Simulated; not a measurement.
# Pd5Cd2Al, a composed functional: a self-consistent calculation at fixed positions

Program: an electronic-structure code (development build), plane waves with its own PAW datasets. The cell is a known structure type with other elements put in, at an estimated volume. It was generated, and needn't be a real material.

## Input

Lengths are in Å, energies in eV and positions fractional. Keys for the starting density, mixing and convergence are left out.

```yaml
crystal:
  lattice:
    - [0.0, 3.680301, 0.0]
    - [3.680301, 0.0, 0.0]
    - [1.84015, 1.84015, -8.882404]
  atoms:
    - { symbol: Pd, position: [0.0, 0.0, 0.0] }
    - { symbol: Cd, position: [0.18277, 0.18277, 0.63446] }
    - { symbol: Cd, position: [0.81723, 0.81723, 0.36554] }
    - { symbol: Pd, position: [0.58894, 0.08894, 0.82212] }
    - { symbol: Pd, position: [0.08894, 0.58894, 0.82212] }
    - { symbol: Pd, position: [0.41106, 0.91106, 0.17788] }
    - { symbol: Pd, position: [0.91106, 0.41106, 0.17788] }
    - { symbol: Al, position: [0.5, 0.5, 0.0] }
kpoints:
  mp_grid: { grid: [5, 5, 2], shift: [0.5, 0.5, 0.0] }
magnetization:
  spin_polarized: false
scf:
  occupations: { method: fermi_dirac }
  lower_state_search: "off"
hamiltonian:
  pseudopotentials: { kind: paw }
  xc: { exchange: { rpw86: 0.58, slater: 0.42 }, correlation: lyp }
basis:
  ecutwfc: 420
```

## Result

- Free energy: -51521.9705 eV per cell, -6440.2463 eV per atom (its zero depends on the PAW datasets)
- Energy extrapolated to zero smearing: -51521.8813 eV per cell
- Valence electrons: 133
- k-points at the start of the run: 18
- Spin: not polarised

Electrons near each atom are the smooth valence density's integral over a sphere (radii in Å: Pd 1.40, Cd 1.40, Al 1.40). The spheres may overlap, only waves up to 11 Å⁻¹ are summed, and the values aren't ionic charges.

| Atom | Electrons |
|---|---|
| Pd 1 | 18.46 |
| Cd 2 | 19.09 |
| Cd 3 | 19.09 |
| Pd 4 | 18.07 |
| Pd 5 | 18.07 |
| Pd 6 | 18.07 |
| Pd 7 | 18.07 |
| Al 8 | 3.36 |

Long-wave Fourier components of the smooth valence density, as its integral over the cell times exp(-iG·r), in electrons:

| h k l | d, Å | Re | Im |
|---|---|---|---|
| 0 0 1 | 8.882 | 24.2 | 0.00 |
| 0 0 2 | 4.441 | -23.9 | 0.00 |
| 0 1 0 | 3.604 | 24.5 | 0.00 |
| 0 1 1 | 3.604 | 24.4 | 0.00 |
| 1 0 0 | 3.604 | 24.5 | 0.00 |
| 1 0 1 | 3.604 | 24.4 | 0.00 |
| 0 1 -1 | 3.126 | -15.0 | 0.00 |
| 1 0 -1 | 3.126 | -15.0 | 0.00 |
| 0 1 2 | 3.126 | -14.9 | 0.00 |
| 1 0 2 | 3.126 | -14.9 | 0.00 |
| 0 0 3 | 2.961 | -11.1 | 0.00 |
| 1 1 1 | 2.602 | -6.38 | 0.00 |
| 1 -1 0 | 2.602 | -6.39 | 0.00 |
| 0 1 3 | 2.556 | 30.2 | 0.00 |

This state isn't known to be the ground state.
